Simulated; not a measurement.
# Cs2Br6Cd2, r2SCAN: a self-consistent calculation at fixed positions

Program: an electronic-structure code (development build), plane waves with its own PAW datasets. The cell is disordered. It was generated, and needn't be a real material.

## Input

Lengths are in Å, energies in eV and positions fractional. Keys for the starting density, mixing and convergence are left out.

```yaml
crystal:
  lattice:
    - [7.86811, 1.326219, -0.21768]
    - [-0.833238, 6.215107, 0.781148]
    - [-0.969869, -1.187237, 8.127623]
  atoms:
    - { symbol: Cs, position: [0.318422, 0.673569, 0.256817] }
    - { symbol: Cs, position: [0.04301, 0.182541, 0.531331] }
    - { symbol: Br, position: [0.812321, 0.091533, 0.053934] }
    - { symbol: Br, position: [0.622757, 0.705225, 0.942716] }
    - { symbol: Br, position: [0.588486, 0.164448, 0.303549] }
    - { symbol: Br, position: [0.531501, 0.957996, 0.638823] }
    - { symbol: Br, position: [0.847697, 0.690433, 0.677736] }
    - { symbol: Br, position: [0.544822, 0.424245, 0.654217] }
    - { symbol: Cd, position: [0.244703, 0.676023, 0.773588] }
    - { symbol: Cd, position: [0.828103, 0.688666, 0.295766] }
kpoints:
  mp_grid: { grid: [3, 3, 3], shift: [0.0, 0.0, 0.0] }
magnetization:
  spin_polarized: false
scf:
  occupations: { method: fermi_dirac }
  lower_state_search: "off"
hamiltonian:
  pseudopotentials: { kind: paw }
  xc: r2scan
basis:
  ecutwfc: 500
```

## Result

- Free energy: -44669.2970 eV per cell, -4466.9297 eV per atom (its zero depends on the PAW datasets)
- Energy extrapolated to zero smearing: -44669.1508 eV per cell
- Valence electrons: 100
- k-points at the start of the run: 14
- Spin: not polarised

Electrons near each atom are the smooth valence density's integral over a sphere (radii in Å: Cs 1.40, Br 1.40, Cd 1.40). The spheres may overlap, only waves up to 11 Å⁻¹ are summed, and the values aren't ionic charges.

| Atom | Electrons |
|---|---|
| Cs 1 | 6.67 |
| Cs 2 | 6.67 |
| Br 3 | 5.96 |
| Br 4 | 5.97 |
| Br 5 | 5.99 |
| Br 6 | 5.96 |
| Br 7 | 5.98 |
| Br 8 | 5.96 |
| Cd 9 | 18.52 |
| Cd 10 | 18.51 |

Long-wave Fourier components of the smooth valence density, as the integral over the cell of the density times exp(-iG·r), in electrons:

| h k l | d, Å | Re | Im |
|---|---|---|---|
| 0 0 1 | 8.156 | -10.7 | 4.36 |
| 1 0 0 | 7.867 | -2.50 | 10.8 |
| 0 1 0 | 6.316 | -10.5 | 34.1 |
| 1 0 -1 | 6.201 | -27.3 | 5.91 |
| 1 0 1 | 5.244 | 20.7 | -7.89 |
| 1 1 0 | 4.999 | 1.59 | 10.1 |
| 0 1 1 | 4.996 | -3.47 | -0.02 |
| 0 1 -1 | 4.992 | 4.72 | 8.80 |
| 1 -1 0 | 4.855 | -3.66 | 2.39 |
| 1 1 -1 | 4.476 | 9.39 | -16.8 |
| 1 -1 -1 | 4.375 | 7.97 | 23.2 |
| 0 0 2 | 4.078 | -30.3 | 2.78 |
| 1 1 1 | 4.075 | 9.48 | 20.3 |
| 1 -1 1 | 3.995 | -16.1 | -4.07 |

This state isn't known to be the ground state.
